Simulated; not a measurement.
# Mg4P6Zn2, r2SCAN: a self-consistent calculation at fixed positions

Program: an electronic-structure code (development build), plane waves with its own PAW datasets. The cell is a crystal's, with a point defect. It was generated, and needn't be a real material.

## Input

Lengths are in Å, energies in eV and positions fractional. Keys for the starting density, mixing and convergence are left out.

```yaml
crystal:
  lattice:
    - [3.693437, 4.178854, -0.074527]
    - [3.756914, -4.235269, 0.005429]
    - [1.306001, 0.055806, -6.855159]
  atoms:
    - { symbol: Mg, position: [0.157877, 0.860156, 0.993324] }
    - { symbol: P, position: [0.894372, 0.15566, 0.492563] }
    - { symbol: Mg, position: [0.653382, 0.350065, 0.917901] }
    - { symbol: Mg, position: [0.365975, 0.672687, 0.426507] }
    - { symbol: Mg, position: [0.133897, 0.1278, 0.66395] }
    - { symbol: P, position: [0.036796, 0.176158, 0.196019] }
    - { symbol: P, position: [0.041747, 0.453142, 0.01608] }
    - { symbol: P, position: [0.440316, 0.041849, 0.508013] }
    - { symbol: P, position: [0.392147, 0.345976, 0.199256] }
    - { symbol: P, position: [0.380696, 0.441361, 0.683777] }
    - { symbol: Zn, position: [0.584382, 0.853911, 0.941039] }
    - { symbol: Zn, position: [0.879143, 0.626471, 0.407481] }
kpoints:
  mp_grid: { grid: [4, 3, 3], shift: [0.0, 0.0, 0.5] }
magnetization:
  spin_polarized: false
scf:
  occupations: { method: fermi_dirac }
  lower_state_search: "off"
hamiltonian:
  pseudopotentials: { kind: paw }
  xc: r2scan
basis:
  ecutwfc: 500
```

## Result

- Free energy: -18902.4071 eV per cell, -1575.2006 eV per atom (its zero depends on the PAW datasets)
- Energy extrapolated to zero smearing: -18902.3248 eV per cell
- Valence electrons: 94
- k-points at the start of the run: 19
- Spin: not polarised

Electrons near each atom are the smooth valence density's integral over a sphere (radii in Å: Mg 1.40, P 1.39, Zn 1.40). The spheres may overlap, only waves up to 11 Å⁻¹ are summed, and the values aren't ionic charges.

| Atom | Electrons |
|---|---|
| Mg 1 | 9.26 |
| P 2 | 4.96 |
| Mg 3 | 9.32 |
| Mg 4 | 9.55 |
| Mg 5 | 10.34 |
| P 6 | 5.57 |
| P 7 | 5.14 |
| P 8 | 4.66 |
| P 9 | 4.80 |
| P 10 | 4.75 |
| Zn 11 | 11.08 |
| Zn 12 | 11.03 |

Long-wave Fourier components of the smooth valence density, as its integral over the cell times exp(-iG·r), in electrons:

| h k l | d, Å | Re | Im |
|---|---|---|---|
| 0 0 1 | 6.842 | 2.04 | 2.24 |
| 0 1 0 | 5.567 | -0.44 | 4.20 |
| 1 0 0 | 5.466 | -0.69 | -6.39 |
| 1 0 1 | 4.647 | -5.89 | -0.37 |
| 0 1 1 | 4.641 | 14.4 | 8.32 |
| 1 -1 0 | 4.206 | 1.33 | -2.83 |
| 0 1 -1 | 4.055 | -1.76 | -8.72 |
| 1 0 -1 | 3.973 | -8.00 | 10.0 |
| 1 1 0 | 3.652 | 3.13 | -12.5 |
| 1 -1 1 | 3.614 | -7.26 | 1.32 |
| 1 -1 -1 | 3.553 | -6.10 | -8.08 |
| 1 1 1 | 3.522 | 10.3 | 4.09 |
| 0 0 2 | 3.421 | 24.4 | 15.6 |
| 1 0 2 | 3.133 | -19.8 | -5.82 |

This state isn't known to be the ground state.
